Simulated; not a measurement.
# B8Lu4, PBE: a self-consistent calculation at fixed positions

Program: an electronic-structure code (development build), plane waves with its own PAW datasets. The cell is disordered. It was generated, and needn't be a real material.

## Input

Lengths are in Å, energies in eV and positions fractional. Keys for the starting density, mixing and convergence are left out.

```yaml
crystal:
  lattice:
    - [5.252592, -0.233329, 0.039548]
    - [-0.923951, 5.874216, 0.023853]
    - [-0.643058, -0.490947, 4.881656]
  atoms:
    - { symbol: B, position: [0.156604, 0.450718, 0.192156] }
    - { symbol: B, position: [0.361357, 0.909679, 0.990371] }
    - { symbol: B, position: [0.356104, 0.108102, 0.734675] }
    - { symbol: B, position: [0.379381, 0.230136, 0.402253] }
    - { symbol: B, position: [0.037766, 0.896789, 0.822569] }
    - { symbol: B, position: [0.133398, 0.639711, 0.92847] }
    - { symbol: B, position: [0.257272, 0.374434, 0.67485] }
    - { symbol: B, position: [0.694822, 0.018233, 0.460962] }
    - { symbol: Lu, position: [0.096328, 0.85718, 0.349335] }
    - { symbol: Lu, position: [0.818938, 0.431674, 0.557931] }
    - { symbol: Lu, position: [0.574686, 0.587275, 0.041978] }
    - { symbol: Lu, position: [0.787968, 0.143713, 0.025076] }
kpoints:
  mp_grid: { grid: [4, 3, 4], shift: [0.0, 0.5, 0.0] }
magnetization:
  spin_polarized: false
scf:
  occupations: { method: fermi_dirac }
  lower_state_search: "off"
hamiltonian:
  pseudopotentials: { kind: paw }
  xc: pbe
basis:
  ecutwfc: 420
```

## Result

- Free energy: -60169.6825 eV per cell, -5014.1402 eV per atom (its zero depends on the PAW datasets)
- Energy extrapolated to zero smearing: -60169.5978 eV per cell
- Valence electrons: 124
- k-points at the start of the run: 26
- Spin: not polarised

Electrons near each atom are the smooth valence density's integral over a sphere (radii in Å: B 1.15, Lu 1.40). The spheres may overlap, only waves up to 11 Å⁻¹ are summed, and the values aren't ionic charges.

| Atom | Electrons |
|---|---|
| B 1 | 2.79 |
| B 2 | 3.17 |
| B 3 | 3.08 |
| B 4 | 2.88 |
| B 5 | 3.05 |
| B 6 | 3.20 |
| B 7 | 2.87 |
| B 8 | 2.50 |
| Lu 9 | 23.36 |
| Lu 10 | 23.37 |
| Lu 11 | 23.24 |
| Lu 12 | 23.36 |

Long-wave Fourier components of the smooth valence density, as the integral over the cell of the density times exp(-iG·r), in electrons:

| h k l | d, Å | Re | Im |
|---|---|---|---|
| 0 1 0 | 5.798 | -8.41 | 0.20 |
| 1 0 0 | 5.105 | 12.3 | 28.5 |
| 0 0 1 | 4.889 | 10.1 | -15.2 |
| 1 -1 0 | 4.306 | -7.83 | -16.7 |
| 0 1 -1 | 3.937 | -10.1 | 10.0 |
| 1 0 -1 | 3.798 | -18.7 | 19.3 |
| 0 1 1 | 3.566 | 18.3 | -12.8 |
| 1 1 0 | 3.486 | 40.4 | -16.0 |
| 1 0 1 | 3.313 | -32.1 | 8.15 |
| 1 -1 -1 | 3.298 | 20.3 | 43.6 |
| 1 -1 1 | 3.169 | 9.98 | 27.7 |
| 1 1 -1 | 3.069 | 9.20 | 21.9 |
| 0 2 0 | 2.899 | 13.0 | -0.79 |
| 1 -2 0 | 2.784 | -26.3 | -16.7 |

This state isn't known to be the ground state.
